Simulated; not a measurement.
# O6Ba2Co2, PBE: a self-consistent calculation at fixed positions

Program: an electronic-structure code (development build), plane waves with its own PAW datasets. The cell is strained, with displaced atoms. It was generated, and needn't be a real material.

## Input

Lengths are in Å, energies in eV and positions fractional. Keys for the starting density, mixing and convergence are left out.

```yaml
crystal:
  lattice:
    - [2.736856, 4.748134, -0.016954]
    - [-2.779182, 4.772572, 0.103569]
    - [-0.103922, 0.043119, 4.885351]
  atoms:
    - { symbol: O, position: [0.813046, 0.842862, 0.248986] }
    - { symbol: O, position: [0.147762, 0.698141, 0.713789] }
    - { symbol: O, position: [0.35906, 0.795793, 0.250724] }
    - { symbol: O, position: [0.192615, 0.166189, 0.748188] }
    - { symbol: O, position: [0.835105, 0.3123, 0.255535] }
    - { symbol: O, position: [0.668213, 0.170655, 0.738633] }
    - { symbol: Ba, position: [0.320552, 0.354045, 0.257564] }
    - { symbol: Ba, position: [0.659323, 0.675844, 0.793225] }
    - { symbol: Co, position: [0.97984, 0.028677, 0.015118] }
    - { symbol: Co, position: [0.013491, 0.984116, 0.465865] }
kpoints:
  mp_grid: { grid: [4, 4, 4], shift: [0.0, 0.5, 0.0] }
magnetization:
  spin_polarized: false
scf:
  occupations: { method: fermi_dirac }
  lower_state_search: "off"
hamiltonian:
  pseudopotentials: { kind: paw }
  xc: pbe
basis:
  ecutwfc: 420
```

## Result

- Free energy: -25556.5823 eV per cell, -2555.6582 eV per atom (its zero depends on the PAW datasets)
- Energy extrapolated to zero smearing: -25556.4408 eV per cell
- Valence electrons: 90
- k-points at the start of the run: 32
- Spin: not polarised

Electrons near each atom are the smooth valence density's integral over a sphere (radii in Å: O 0.95, Ba 1.40, Co 1.39). The spheres may overlap, only waves up to 11 Å⁻¹ are summed, and the values aren't ionic charges.

| Atom | Electrons |
|---|---|
| O 1 | 5.57 |
| O 2 | 5.60 |
| O 3 | 5.56 |
| O 4 | 5.51 |
| O 5 | 5.65 |
| O 6 | 5.53 |
| Ba 7 | 7.41 |
| Ba 8 | 7.42 |
| Co 9 | 17.33 |
| Co 10 | 17.81 |

Long-wave Fourier components of the smooth valence density, as its integral over the cell times exp(-iG·r), in electrons:

| h k l | d, Å | Re | Im |
|---|---|---|---|
| 0 0 1 | 4.881 | -0.16 | -4.88 |
| 0 1 0 | 4.787 | 28.5 | -0.14 |
| 1 1 0 | 4.760 | 29.1 | 0.16 |
| 1 0 0 | 4.753 | 27.0 | 0.96 |
| 0 1 1 | 3.500 | 0.88 | -5.25 |
| 1 0 -1 | 3.454 | -2.27 | 8.05 |
| 1 1 1 | 3.438 | -1.74 | -8.07 |
| 1 1 -1 | 3.378 | -0.42 | 1.95 |
| 1 0 1 | 3.358 | 0.67 | 0.85 |
| 0 1 -1 | 3.342 | -1.23 | -0.67 |
| 1 2 0 | 2.760 | 20.7 | -0.36 |
| 1 -1 0 | 2.756 | 20.7 | 3.27 |
| 2 1 0 | 2.740 | 21.2 | 1.93 |
| 1 -1 -1 | 2.445 | -3.08 | 9.00 |

This state isn't known to be the ground state.
